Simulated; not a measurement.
# F6ZrS, r2SCAN: a self-consistent calculation at fixed positions

Program: an electronic-structure code (development build), plane waves with its own PAW datasets. The cell is a known structure type with other elements put in, at an estimated volume. It was generated, and needn't be a real material.

## Input

Lengths are in Å, energies in eV and positions fractional. Keys for the starting density, mixing and convergence are left out.

```yaml
crystal:
  lattice:
    - [0.0, 4.181592, 4.181592]
    - [4.181592, 0.0, 4.181592]
    - [4.181592, 4.181592, 0.0]
  atoms:
    - { symbol: F, position: [0.24575, 0.75425, 0.24575] }
    - { symbol: F, position: [0.24575, 0.75425, 0.75425] }
    - { symbol: F, position: [0.75425, 0.24575, 0.75425] }
    - { symbol: F, position: [0.75425, 0.24575, 0.24575] }
    - { symbol: F, position: [0.24575, 0.24575, 0.75425] }
    - { symbol: F, position: [0.75425, 0.75425, 0.24575] }
    - { symbol: Zr, position: [0.0, 0.0, 0.0] }
    - { symbol: S, position: [0.5, 0.5, 0.5] }
kpoints:
  mp_grid: { grid: [4, 4, 4], shift: [0.0, 0.0, 0.0] }
magnetization:
  spin_polarized: false
scf:
  occupations: { method: fermi_dirac, width: 0.0325 }
  lower_state_search: "off"
hamiltonian:
  pseudopotentials: { kind: paw }
  xc: r2scan
basis:
  ecutwfc: 500
```

## Result

- Free energy: -9960.2701 eV per cell, -1245.0338 eV per atom (its zero depends on the PAW datasets)
- Energy extrapolated to zero smearing: -9960.2526 eV per cell
- Valence electrons: 60
- k-points at the start of the run: 8
- Spin: not polarised

Electrons near each atom are the smooth valence density's integral over a sphere (radii in Å: F 0.96, Zr 1.40, S 1.32). The spheres may overlap, only waves up to 11 Å⁻¹ are summed, and the values aren't ionic charges.

| Atom | Electrons |
|---|---|
| F 1 | 6.71 |
| F 2 | 6.71 |
| F 3 | 6.71 |
| F 4 | 6.71 |
| F 5 | 6.71 |
| F 6 | 6.71 |
| Zr 7 | 10.17 |
| S 8 | 4.78 |

Long-wave Fourier components of the smooth valence density, as its integral over the cell times exp(-iG·r), in electrons:

| h k l | d, Å | Re | Im |
|---|---|---|---|
| 0 0 1 | 4.829 | 5.42 | 0.00 |
| 0 1 0 | 4.829 | 5.42 | 0.00 |
| 1 0 0 | 4.829 | 5.42 | 0.00 |
| 1 1 1 | 4.829 | 5.42 | 0.00 |
| 0 1 1 | 4.182 | 23.6 | 0.00 |
| 1 0 1 | 4.182 | 23.6 | 0.00 |
| 1 1 0 | 4.182 | 23.6 | 0.00 |
| 0 1 -1 | 2.957 | -2.92 | 0.00 |
| 1 0 -1 | 2.957 | -2.92 | 0.00 |
| 1 1 2 | 2.957 | -2.92 | 0.00 |
| 1 2 1 | 2.957 | -2.92 | 0.00 |
| 1 -1 0 | 2.957 | -2.92 | 0.00 |
| 2 1 1 | 2.957 | -2.92 | 0.00 |
| 0 1 2 | 2.522 | 2.77 | 0.00 |

This state isn't known to be the ground state.
